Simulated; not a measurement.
# F6Ti2, PBE +U with spin-orbit coupling: a self-consistent calculation at fixed positions

Program: an electronic-structure code (development build), plane waves with its own PAW datasets. The cell is strained, with displaced atoms. It was generated, and needn't be a real material.

## Input

Lengths are in Å, energies in eV and positions fractional. Keys for the starting density, mixing and convergence are left out.

```yaml
crystal:
  lattice:
    - [5.312402, -0.009636, 0.0138]
    - [-2.664546, 4.634639, 0.016259]
    - [-2.647434, 1.570468, 4.433754]
  atoms:
    - { symbol: F, position: [0.81833, 0.759082, 0.73098] }
    - { symbol: F, position: [0.229559, 0.291502, 0.737813] }
    - { symbol: F, position: [0.663493, 0.200692, 0.74321] }
    - { symbol: F, position: [0.187879, 0.285585, 0.222815] }
    - { symbol: F, position: [0.727673, 0.69579, 0.228661] }
    - { symbol: F, position: [0.326496, 0.794005, 0.259881] }
    - { symbol: Ti, position: [0.022853, 0.018638, 0.008065], spin: 1, spin_axis: [-0.49049, 0.29096, 0.82144] }
    - { symbol: Ti, position: [0.561074, 0.514498, 0.538345], spin: 1, spin_axis: [-0.49049, 0.29096, 0.82144] }
kpoints:
  mp_grid: { grid: [4, 4, 4], shift: [0.0, 0.0, 0.0] }
magnetization:
  noncollinear: true
  spin_orbit: true
scf:
  occupations: { method: fermi_dirac }
hamiltonian:
  pseudopotentials: { kind: paw_fr }
  xc: pbe
  hubbard:
    projectors: all-electron-ortho-atomic
    sites: [{ species: Ti, l: d, u: 6.25, j: 0.72 }]
basis:
  ecutwfc: 420
```

## Result

- Free energy: -9851.8851 eV per cell, -1231.4856 eV per atom (its zero depends on the PAW datasets)
- Energy extrapolated to zero smearing: -9851.8851 eV per cell
- Valence electrons: 66
- k-points at the start of the run: 64
- Spin: spinor wavefunctions
- Total spin moment of the cell: about (-0.2, 0.1, 0.1) μB

Electrons near each atom are the smooth valence density's integral over a sphere (radii in Å: F 0.96, Ti 1.40). The spheres may overlap, only waves up to 11 Å⁻¹ are summed, and the values aren't ionic charges. The spin moments are the program's own, under a smooth weight round each atom that overlaps its neighbours', so an atom can show some of a neighbour's spin and they needn't add up to the total.

| Atom | Electrons | Spin moment (x, y, z), μB |
|---|---|---|
| F 1 | 6.89 | -0.02, -0.04, -0.02 |
| F 2 | 6.82 | -0.01, -0.02, -0.03 |
| F 3 | 6.89 | 0.00, 0.03, 0.02 |
| F 4 | 6.78 | -0.02, 0.02, 0.03 |
| F 5 | 6.82 | 0.00, -0.01, -0.03 |
| F 6 | 6.79 | -0.01, 0.03, 0.02 |
| Ti 7 | 11.59 | -0.04, 0.12, 0.15 |
| Ti 8 | 13.03 | -0.10, -0.06, -0.10 |

Eigenvalues of the Hubbard occupation matrices (spin and orbital together):

- Ti 7 3d: 0.05 0.07 0.07 0.09 0.10 0.14 0.14 0.19 0.19 0.99
- Ti 8 3d: 0.07 0.09 0.09 0.11 0.11 0.16 0.16 0.20 0.20 0.98

Long-wave Fourier components of the smooth valence density, as the integral over the cell of the density times exp(-iG·r), in electrons:

| h k l | d, Å | Re | Im |
|---|---|---|---|
| 0 0 1 | 4.433 | 0.21 | 1.66 |
| 1 -1 -1 | 4.361 | -3.82 | 0.71 |
| 1 0 0 | 4.361 | -0.74 | 1.67 |
| 0 1 0 | 4.359 | -1.22 | -0.15 |
| 0 1 1 | 3.817 | 26.7 | -2.43 |
| 1 -1 0 | 3.791 | 26.5 | -0.38 |
| 1 0 -1 | 3.767 | 26.2 | -3.72 |
| 1 0 1 | 2.707 | 3.80 | -4.15 |
| 1 -1 -2 | 2.698 | 4.44 | 4.85 |
| 0 1 -1 | 2.688 | 2.95 | -1.95 |
| 1 -2 -1 | 2.673 | 2.43 | -0.34 |
| 1 1 0 | 2.664 | -0.04 | -4.58 |
| 2 -1 -1 | 2.656 | 1.24 | -5.51 |
| 0 1 2 | 2.316 | 0.57 | 2.76 |

This state isn't known to be the ground state.
